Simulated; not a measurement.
# Co2Cl4, PBE +U: a self-consistent calculation at fixed positions

Program: an electronic-structure code (development build), plane waves with its own PAW datasets. The cell is a known structure type with other elements put in, at an estimated volume. It was generated, and needn't be a real material.

## Input

Lengths are in Å, energies in eV and positions fractional. Keys for the starting density, mixing and convergence are left out.

```yaml
crystal:
  lattice:
    - [5.91660438, 0.0, 0.0]
    - [0.0, 5.91660438, 0.0]
    - [0.0, 0.0, 3.88928981]
  atoms:
    - { symbol: Co, position: [0.0, 0.0, 0.0], spin: 3.0 }
    - { symbol: Co, position: [0.5, 0.5, 0.5], spin: -3.0 }
    - { symbol: Cl, position: [0.304, 0.304, 0.0] }
    - { symbol: Cl, position: [0.696, 0.696, 0.0] }
    - { symbol: Cl, position: [0.804, 0.196, 0.5] }
    - { symbol: Cl, position: [0.196, 0.804, 0.5] }
kpoints:
  mp_grid: { grid: [3, 3, 5], shift: [0.0, 0.0, 0.0] }
magnetization:
  spin_polarized: true
scf:
  occupations: { method: fermi_dirac, width: 0.0274 }
hamiltonian:
  pseudopotentials: { kind: paw }
  xc: pbe
  hubbard:
    projectors: all-electron-ortho-atomic
    sites: [{ species: Co, l: d, u_eff: 2.57 }]
basis:
  ecutwfc: 420
```

## Result

- Free energy: -14572.1608 eV per cell, -2428.6935 eV per atom (its zero depends on the PAW datasets)
- Energy extrapolated to zero smearing: -14572.1608 eV per cell
- Valence electrons: 62
- k-points at the start of the run: 12
- Spin: collinear
- Total spin moment of the cell: about 0.0 μB

Electrons near each atom are the smooth valence density's integral over a sphere (radii in Å: Co 1.39, Cl 1.28). The spheres may overlap, only waves up to 11 Å⁻¹ are summed, and the values aren't ionic charges. The spin moments are the program's own, from other spheres that don't overlap.

| Atom | Electrons | Spin moment, μB |
|---|---|---|
| Co 1 | 15.83 | 2.63 |
| Co 2 | 15.83 | -2.63 |
| Cl 3 | 6.21 | -0.03 |
| Cl 4 | 6.21 | -0.03 |
| Cl 5 | 6.21 | 0.03 |
| Cl 6 | 6.21 | 0.03 |

Long-wave Fourier components of the smooth valence density, as its integral over the cell times exp(-iG·r), in electrons:

| h k l | d, Å | Re | Im |
|---|---|---|---|
| 1 1 0 | 4.184 | 30.2 | 0.00 |
| 1 -1 0 | 4.184 | 30.2 | 0.00 |
| 0 1 1 | 3.250 | 20.4 | 0.00 |
| 0 1 -1 | 3.250 | 20.4 | 0.00 |
| 1 0 1 | 3.250 | 20.4 | 0.00 |
| 1 0 -1 | 3.250 | 20.4 | 0.00 |
| 0 2 0 | 2.958 | 14.1 | 0.00 |
| 2 0 0 | 2.958 | 14.1 | 0.00 |
| 1 1 1 | 2.849 | -11.5 | 0.00 |
| 1 1 -1 | 2.849 | -11.5 | 0.00 |
| 1 -1 1 | 2.849 | 11.5 | 0.00 |
| 1 -1 -1 | 2.849 | 11.5 | 0.00 |
| 1 2 0 | 2.646 | 6.79 | 0.00 |
| 1 -2 0 | 2.646 | -6.79 | 0.00 |

This state isn't known to be the ground state.
